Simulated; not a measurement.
# Ru2Se4, PBE: a self-consistent calculation at fixed positions

Program: an electronic-structure code (development build), plane waves with its own PAW datasets. The cell is a known structure type with other elements put in, then strained and with its atoms displaced. It was generated, and needn't be a real material.

## Input

Lengths are in Å, energies in eV and positions fractional. Keys for the starting density, mixing and convergence are left out.

```yaml
crystal:
  lattice:
    - [4.94901, 0.000334, -0.000991]
    - [0.000404, 5.989141, -0.001067]
    - [-0.000751, -0.000668, 3.752493]
  atoms:
    - { symbol: Ru, position: [0.005474, 0.033203, 0.029647] }
    - { symbol: Ru, position: [0.546596, 0.457261, 0.499698] }
    - { symbol: Se, position: [0.236035, 0.340644, 0.997003] }
    - { symbol: Se, position: [0.750994, 0.594662, 0.966087] }
    - { symbol: Se, position: [0.689202, 0.087734, 0.484528] }
    - { symbol: Se, position: [0.271435, 0.857917, 0.47] }
kpoints:
  mp_grid: { grid: [4, 3, 5], shift: [0.5, 0.0, 0.0] }
magnetization:
  spin_polarized: false
scf:
  occupations: { method: fermi_dirac }
  lower_state_search: "off"
hamiltonian:
  pseudopotentials: { kind: paw }
  xc: pbe
basis:
  ecutwfc: 420
```

## Result

- Free energy: -33633.4930 eV per cell, -5605.5822 eV per atom (its zero depends on the PAW datasets)
- Energy extrapolated to zero smearing: -33633.4521 eV per cell
- Valence electrons: 96
- k-points at the start of the run: 30
- Spin: not polarised

Electrons near each atom are the smooth valence density's integral over a sphere (radii in Å: Ru 1.40, Se 1.40). The spheres may overlap, only waves up to 11 Å⁻¹ are summed, and the values aren't ionic charges.

| Atom | Electrons |
|---|---|
| Ru 1 | 15.54 |
| Ru 2 | 15.64 |
| Se 3 | 15.40 |
| Se 4 | 15.34 |
| Se 5 | 15.36 |
| Se 6 | 15.11 |

Long-wave Fourier components of the smooth valence density, as its integral over the cell times exp(-iG·r), in electrons:

| h k l | d, Å | Re | Im |
|---|---|---|---|
| 0 1 0 | 5.989 | 1.74 | -7.00 |
| 1 0 0 | 4.949 | -5.00 | 2.53 |
| 1 1 0 | 3.815 | 15.4 | -4.39 |
| 1 -1 0 | 3.815 | 17.3 | -5.95 |
| 0 0 1 | 3.752 | -0.16 | -2.82 |
| 0 1 -1 | 3.180 | -11.5 | 0.81 |
| 0 1 1 | 3.179 | -12.5 | -11.5 |
| 0 2 0 | 2.995 | 19.2 | 1.72 |
| 1 0 -1 | 2.991 | 28.3 | -1.68 |
| 1 0 1 | 2.990 | 21.9 | -3.95 |
| 1 1 -1 | 2.676 | -24.1 | -3.56 |
| 1 -1 -1 | 2.675 | 29.2 | 1.13 |
| 1 -1 1 | 2.675 | 32.3 | 5.32 |
| 1 1 1 | 2.675 | -22.4 | -12.4 |

This state isn't known to be the ground state.
